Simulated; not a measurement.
# Mg4Sb4Ba2, PBE: a self-consistent calculation at fixed positions

Program: an electronic-structure code (development build), plane waves with its own PAW datasets. The cell is strained, with displaced atoms. It was generated, and needn't be a real material.

## Input

Lengths are in Å, energies in eV and positions fractional. Keys for the starting density, mixing and convergence are left out.

```yaml
crystal:
  lattice:
    - [7.156281, 4.131398, -0.010155]
    - [-2.395357, 4.148597, -0.036054]
    - [2.402452, 4.081997, 8.075841]
  atoms:
    - { symbol: Mg, position: [0.344074, 0.669558, 0.619692] }
    - { symbol: Mg, position: [0.846445, 0.201568, 0.615451] }
    - { symbol: Mg, position: [0.133438, 0.802967, 0.377182] }
    - { symbol: Mg, position: [0.629527, 0.276587, 0.38478] }
    - { symbol: Sb, position: [0.03262, 0.382431, 0.262173] }
    - { symbol: Sb, position: [0.532195, 0.854604, 0.293013] }
    - { symbol: Sb, position: [0.459395, 0.145366, 0.728936] }
    - { symbol: Sb, position: [0.986406, 0.643484, 0.739505] }
    - { symbol: Ba, position: [0.009419, 0.008843, 0.983807] }
    - { symbol: Ba, position: [0.488006, 0.494831, 0.015541] }
kpoints:
  mp_grid: { grid: [3, 4, 3], shift: [0.0, 0.5, 0.5] }
magnetization:
  spin_polarized: false
scf:
  occupations: { method: methfessel_paxton, width: 0.0565 }
  lower_state_search: "off"
hamiltonian:
  pseudopotentials: { kind: paw }
  xc: pbe
basis:
  ecutwfc: 420
```

## Result

- Free energy: -45539.4609 eV per cell, -4553.9461 eV per atom (its zero depends on the PAW datasets)
- Energy extrapolated to zero smearing: -45539.4609 eV per cell
- Valence electrons: 120
- k-points at the start of the run: 18
- Spin: not polarised

Electrons near each atom are the smooth valence density's integral over a sphere (radii in Å: Mg 1.40, Sb 1.40, Ba 1.40). The spheres may overlap, only waves up to 11 Å⁻¹ are summed, and the values aren't ionic charges.

| Atom | Electrons |
|---|---|
| Mg 1 | 9.04 |
| Mg 2 | 8.81 |
| Mg 3 | 8.85 |
| Mg 4 | 8.96 |
| Sb 5 | 13.25 |
| Sb 6 | 13.31 |
| Sb 7 | 13.27 |
| Sb 8 | 13.27 |
| Ba 9 | 7.38 |
| Ba 10 | 7.34 |

Long-wave Fourier components of the smooth valence density, as its integral over the cell times exp(-iG·r), in electrons:

| h k l | d, Å | Re | Im |
|---|---|---|---|
| 0 0 1 | 8.098 | -18.4 | 0.32 |
| 1 0 0 | 7.368 | 0.34 | -3.65 |
| 1 0 1 | 7.353 | 5.57 | 0.11 |
| 0 1 0 | 4.612 | -1.82 | -0.20 |
| 0 1 1 | 4.575 | -0.09 | 0.04 |
| 1 0 -1 | 4.525 | 1.39 | -2.16 |
| 1 0 2 | 4.515 | -3.82 | 1.76 |
| 1 -1 0 | 4.144 | -28.6 | -0.26 |
| 1 1 1 | 4.144 | -26.9 | 0.02 |
| 2 0 1 | 4.132 | -26.4 | -0.92 |
| 0 0 2 | 4.049 | -29.1 | 3.10 |
| 1 1 0 | 3.711 | 5.41 | 6.14 |
| 1 -1 1 | 3.707 | 42.7 | -0.36 |
| 2 0 0 | 3.684 | 41.0 | -2.27 |

This state isn't known to be the ground state.
